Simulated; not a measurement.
# Hg2In4S8, r2SCAN: a self-consistent calculation at fixed positions

Program: an electronic-structure code (development build), plane waves with its own PAW datasets. The cell is a slab in vacuum. It was generated, and needn't be a real material.

## Input

Lengths are in Å, energies in eV and positions fractional. Keys for the starting density, mixing and convergence are left out.

```yaml
crystal:
  lattice:
    - [7.602121, 0.0, 0.0]
    - [-3.881702, 6.599312, 0.0]
    - [0.0, 0.0, 21.95667563]
  atoms:
    - { symbol: Hg, position: [0.158249, 0.847573, 0.4969523] }
    - { symbol: Hg, position: [0.485382, 0.516983, 0.56759858] }
    - { symbol: In, position: [0.658909, 0.85573, 0.387126] }
    - { symbol: In, position: [0.147712, 0.336834, 0.39165397] }
    - { symbol: In, position: [0.820711, 0.183248, 0.53207924] }
    - { symbol: In, position: [0.653274, 0.336122, 0.39003059] }
    - { symbol: S, position: [0.680959, 0.890727, 0.60490199] }
    - { symbol: S, position: [0.522146, 0.030861, 0.45803985] }
    - { symbol: S, position: [0.497809, 0.523249, 0.44933541] }
    - { symbol: S, position: [0.978994, 0.032283, 0.45790786] }
    - { symbol: S, position: [0.121417, 0.331803, 0.60692853] }
    - { symbol: S, position: [0.983622, 0.485193, 0.45531891] }
    - { symbol: S, position: [0.66606, 0.334335, 0.60639266] }
    - { symbol: S, position: [0.146917, 0.858437, 0.612874] }
kpoints:
  mp_grid: { grid: [3, 3, 1], shift: [0.0, 0.5, 0.0] }
magnetization:
  spin_polarized: false
scf:
  occupations: { method: fermi_dirac }
  lower_state_search: "off"
hamiltonian:
  pseudopotentials: { kind: paw }
  xc: r2scan
efield:
  axis: 3
  dipole_correction: true
  amplitude: -0.043
basis:
  ecutwfc: 500
```

## Result

- Free energy: -57347.0691 eV per cell, -4096.2192 eV per atom (its zero depends on the PAW datasets)
- Energy extrapolated to zero smearing: -57346.8136 eV per cell
- Valence electrons: 140
- k-points at the start of the run: 5
- Spin: not polarised

Electrons near each atom are the smooth valence density's integral over a sphere (radii in Å: Hg 1.40, In 1.40, S 1.32). The spheres may overlap, only waves up to 11 Å⁻¹ are summed, and the values aren't ionic charges.

| Atom | Electrons |
|---|---|
| Hg 1 | 18.57 |
| Hg 2 | 18.54 |
| In 3 | 11.37 |
| In 4 | 11.41 |
| In 5 | 11.48 |
| In 6 | 11.38 |
| S 7 | 5.05 |
| S 8 | 5.42 |
| S 9 | 5.31 |
| S 10 | 5.39 |
| S 11 | 5.04 |
| S 12 | 5.39 |
| S 13 | 5.03 |
| S 14 | 4.84 |

Long-wave Fourier components of the smooth valence density, as its integral over the cell times exp(-iG·r), in electrons:

| h k l | d, Å | Re | Im |
|---|---|---|---|
| 0 0 1 | 21.957 | -121 | -5.86 |
| 0 0 2 | 10.978 | 73.7 | 7.73 |
| 0 0 3 | 7.319 | -20.6 | -4.26 |
| 1 -1 0 | 6.622 | 5.28 | 9.01 |
| 0 1 0 | 6.599 | -5.60 | -7.59 |
| 1 0 0 | 6.553 | -6.97 | 6.58 |
| 1 -1 1 | 6.340 | 0.58 | -2.94 |
| 1 -1 -1 | 6.340 | -7.30 | -8.66 |
| 0 1 1 | 6.320 | -0.78 | 2.84 |
| 0 1 -1 | 6.320 | 7.89 | 6.91 |
| 1 0 1 | 6.279 | 8.99 | -4.89 |
| 1 0 -1 | 6.279 | -0.01 | -2.63 |
| 1 -1 2 | 5.670 | -6.33 | -8.05 |
| 1 -1 -2 | 5.670 | 2.82 | 3.60 |

This state isn't known to be the ground state.
